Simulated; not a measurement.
# NdO6C3H3, PBE: a self-consistent calculation at fixed positions

Program: an electronic-structure code (development build), plane waves with its own PAW datasets. The cell is strained, with displaced atoms. It was generated, and needn't be a real material.

## Input

Lengths are in Å, energies in eV and positions fractional. Keys for the starting density, mixing and convergence are left out.

```yaml
crystal:
  lattice:
    - [5.279281, 3.006431, 1.34096]
    - [-5.284101, 3.017256, 1.335372]
    - [0.006964, -6.032484, 1.358022]
  atoms:
    - { symbol: Nd, position: [0.807477, 0.801079, 0.804629] }
    - { symbol: O, position: [0.209497, 0.210086, 0.468316] }
    - { symbol: O, position: [0.470413, 0.215982, 0.218511] }
    - { symbol: O, position: [0.215725, 0.4672, 0.213525] }
    - { symbol: O, position: [0.915112, 0.515458, 0.917162] }
    - { symbol: O, position: [0.918928, 0.922632, 0.518171] }
    - { symbol: O, position: [0.518905, 0.920722, 0.919022] }
    - { symbol: C, position: [0.181011, 0.639988, 0.182128] }
    - { symbol: C, position: [0.180929, 0.180728, 0.638829] }
    - { symbol: C, position: [0.646016, 0.186364, 0.185589] }
    - { symbol: H, position: [0.416881, 0.933731, 0.417739] }
    - { symbol: H, position: [0.415242, 0.415937, 0.932606] }
    - { symbol: H, position: [0.9232, 0.409416, 0.407967] }
kpoints:
  mp_grid: { grid: [5, 5, 5], shift: [0.0, 0.5, 0.5] }
magnetization:
  spin_polarized: false
scf:
  occupations: { method: fermi_dirac }
  lower_state_search: "off"
hamiltonian:
  pseudopotentials: { kind: paw }
  xc: pbe
basis:
  ecutwfc: 420
```

## Result

- Free energy: -11537.2562 eV per cell, -887.4812 eV per atom (its zero depends on the PAW datasets)
- Energy extrapolated to zero smearing: -11536.9414 eV per cell
- Valence electrons: 65
- k-points at the start of the run: 63
- Spin: not polarised

Electrons near each atom are the smooth valence density's integral over a sphere (radii in Å: Nd 1.40, O 0.95, C 1.06, H 0.66). The spheres may overlap, only waves up to 11 Å⁻¹ are summed, and the values aren't ionic charges.

| Atom | Electrons |
|---|---|
| Nd 1 | 11.40 |
| O 2 | 6.07 |
| O 3 | 5.98 |
| O 4 | 5.98 |
| O 5 | 6.01 |
| O 6 | 6.07 |
| O 7 | 6.01 |
| C 8 | 5.71 |
| C 9 | 6.08 |
| C 10 | 5.78 |
| H 11 | 0.89 |
| H 12 | 0.90 |
| H 13 | 0.98 |

Long-wave Fourier components of the smooth valence density, as the integral over the cell of the density times exp(-iG·r), in electrons:

| h k l | d, Å | Re | Im |
|---|---|---|---|
| 1 -1 0 | 5.282 | 8.51 | -0.33 |
| 0 1 -1 | 5.241 | 8.17 | 0.29 |
| 1 0 -1 | 5.232 | 8.30 | -0.12 |
| 0 0 1 | 3.690 | 3.47 | -0.76 |
| 1 0 0 | 3.687 | 3.90 | -0.45 |
| 0 1 0 | 3.686 | 3.62 | -0.97 |
| 1 -2 1 | 3.043 | -7.41 | -2.05 |
| 2 -1 -1 | 3.038 | -6.89 | 0.83 |
| 1 -1 1 | 3.028 | -13.9 | 8.79 |
| 1 -1 -1 | 3.023 | -14.4 | -8.91 |
| 1 1 -2 | 3.015 | -6.81 | -1.71 |
| 1 1 -1 | 3.004 | -14.3 | 9.15 |
| 2 -2 0 | 2.641 | 15.0 | -0.03 |
| 2 -1 0 | 2.624 | 12.6 | 0.35 |

This state isn't known to be the ground state. Spin polarisation was switched off, and a magnetic state may lie much lower.
